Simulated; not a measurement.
# MgH, a composed functional: a self-consistent calculation at fixed positions

Program: an electronic-structure code (development build), plane waves with its own PAW datasets. The cell is a known structure type with other elements put in, at an estimated volume. It was generated, and needn't be a real material.

## Input

Lengths are in Å, energies in eV and positions fractional. Keys for the starting density, mixing and convergence are left out.

```yaml
crystal:
  lattice:
    - [0.0, 2.091468, 2.091468]
    - [2.091468, 0.0, 2.091468]
    - [2.091468, 2.091468, 0.0]
  atoms:
    - { symbol: Mg, position: [0.0, 0.0, 0.0] }
    - { symbol: H, position: [0.5, 0.5, 0.5] }
kpoints:
  mp_grid: { grid: [5, 5, 5], shift: [0, 0, 0] }
magnetization:
  spin_polarized: false
scf:
  occupations: { method: methfessel_paxton, width: 0.1112 }
hamiltonian:
  pseudopotentials: { kind: paw }
  xc:
    exchange: pbe
    correlation: pbe
    exx: { coeff: 0.143, omega: 0.174 }
basis:
  ecutwfc: 420
```

## Result

The hybrid ran on the mesh above. Its free energy and density were then corrected to a 7×7×7 mesh, by adding the change that a PBE run showed between the two meshes.

- Free energy: -1939.0932 eV per cell, -969.5466 eV per atom (its zero depends on the PAW datasets)
- Valence electrons: 11
- k-points at the start of the run: 10
- Spin: not polarised

Electrons near each atom are the smooth valence density's integral over a sphere (radii in Å: Mg 1.40, H 0.66). The spheres may overlap, only waves up to 11 Å⁻¹ are summed, and the values aren't ionic charges.

| Atom | Electrons |
|---|---|
| Mg 1 | 9.29 |
| H 2 | 0.66 |

Long-wave Fourier components of the smooth valence density, as its integral over the cell times exp(-iG·r), in electrons:

| h k l | d, Å | Re | Im |
|---|---|---|---|
| 0 0 1 | 2.415 | 5.82 | 0.00 |
| 0 1 0 | 2.415 | 5.82 | 0.00 |
| 1 0 0 | 2.415 | 5.82 | 0.00 |
| 1 1 1 | 2.415 | 5.82 | 0.00 |
| 0 1 1 | 2.091 | 6.36 | 0.00 |
| 1 0 1 | 2.091 | 6.36 | 0.00 |
| 1 1 0 | 2.091 | 6.36 | 0.00 |
| 0 1 -1 | 1.479 | 4.75 | 0.00 |
| 1 0 -1 | 1.479 | 4.75 | 0.00 |
| 1 1 2 | 1.479 | 4.75 | 0.00 |
| 1 2 1 | 1.479 | 4.75 | 0.00 |
| 1 -1 0 | 1.479 | 4.75 | 0.00 |
| 2 1 1 | 1.479 | 4.75 | 0.00 |
| 0 1 2 | 1.261 | 3.56 | 0.00 |

This state isn't known to be the ground state.
